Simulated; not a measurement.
# BaMo6Se8, r2SCAN: a self-consistent calculation at fixed positions

Program: an electronic-structure code (development build), plane waves with its own PAW datasets. The cell is a known structure type with other elements put in, then strained and with its atoms displaced. It was generated, and needn't be a real material.

## Input

Lengths are in Å, energies in eV and positions fractional. Keys for the starting density, mixing and convergence are left out.

```yaml
crystal:
  lattice:
    - [6.8011, 0.089072, 0.030394]
    - [0.259724, 6.927165, 0.039093]
    - [0.203235, 0.21008, 7.165369]
  atoms:
    - { symbol: Ba, position: [0.978404, 0.9952, 0.006772] }
    - { symbol: Mo, position: [0.238609, 0.569014, 0.415102] }
    - { symbol: Mo, position: [0.42912, 0.223076, 0.580149] }
    - { symbol: Mo, position: [0.561568, 0.416743, 0.228515] }
    - { symbol: Mo, position: [0.781763, 0.454302, 0.590003] }
    - { symbol: Mo, position: [0.599072, 0.754449, 0.429156] }
    - { symbol: Mo, position: [0.447892, 0.565571, 0.749633] }
    - { symbol: Se, position: [0.115772, 0.371123, 0.741206] }
    - { symbol: Se, position: [0.738665, 0.127315, 0.393178] }
    - { symbol: Se, position: [0.370854, 0.738971, 0.108839] }
    - { symbol: Se, position: [0.867522, 0.605329, 0.276778] }
    - { symbol: Se, position: [0.281073, 0.871995, 0.61038] }
    - { symbol: Se, position: [0.597597, 0.261748, 0.858926] }
    - { symbol: Se, position: [0.251853, 0.262752, 0.234865] }
    - { symbol: Se, position: [0.756966, 0.748516, 0.761531] }
kpoints:
  mp_grid: { grid: [3, 3, 3], shift: [0.0, 0.5, 0.5] }
magnetization:
  spin_polarized: false
scf:
  occupations: { method: fermi_dirac, width: 0.0246 }
  lower_state_search: "off"
hamiltonian:
  pseudopotentials: { kind: paw }
  xc: r2scan
basis:
  ecutwfc: 500
```

## Result

- Free energy: -79605.2823 eV per cell, -5307.0188 eV per atom (its zero depends on the PAW datasets)
- Energy extrapolated to zero smearing: -79605.2686 eV per cell
- Valence electrons: 222
- k-points at the start of the run: 14
- Spin: not polarised

Electrons near each atom are the smooth valence density's integral over a sphere (radii in Å: Ba 1.40, Mo 1.40, Se 1.40). The spheres may overlap, only waves up to 11 Å⁻¹ are summed, and the values aren't ionic charges.

| Atom | Electrons |
|---|---|
| Ba 1 | 7.37 |
| Mo 2 | 12.68 |
| Mo 3 | 12.77 |
| Mo 4 | 12.73 |
| Mo 5 | 12.90 |
| Mo 6 | 12.84 |
| Mo 7 | 12.90 |
| Se 8 | 15.20 |
| Se 9 | 15.22 |
| Se 10 | 15.13 |
| Se 11 | 15.46 |
| Se 12 | 15.27 |
| Se 13 | 15.41 |
| Se 14 | 15.24 |
| Se 15 | 15.32 |

Long-wave Fourier components of the smooth valence density, as the integral over the cell of the density times exp(-iG·r), in electrons:

| h k l | d, Å | Re | Im |
|---|---|---|---|
| 0 0 1 | 7.163 | -36.8 | 3.35 |
| 0 1 0 | 6.919 | -39.5 | -0.62 |
| 1 0 0 | 6.790 | -37.8 | 2.45 |
| 0 1 1 | 5.064 | 8.83 | -0.06 |
| 1 0 1 | 5.007 | 3.48 | -7.19 |
| 1 1 0 | 4.971 | 1.79 | 0.25 |
| 0 1 -1 | 4.893 | 4.97 | -2.80 |
| 1 0 -1 | 4.852 | 7.71 | -1.80 |
| 1 -1 0 | 4.731 | 7.28 | -2.09 |
| 1 1 1 | 4.178 | 18.6 | 0.10 |
| 1 1 -1 | 3.995 | 9.39 | 4.99 |
| 1 -1 -1 | 3.950 | 10.4 | 0.94 |
| 1 -1 1 | 3.945 | 16.4 | 1.17 |
| 0 0 2 | 3.582 | -36.8 | -1.77 |

This state isn't known to be the ground state.
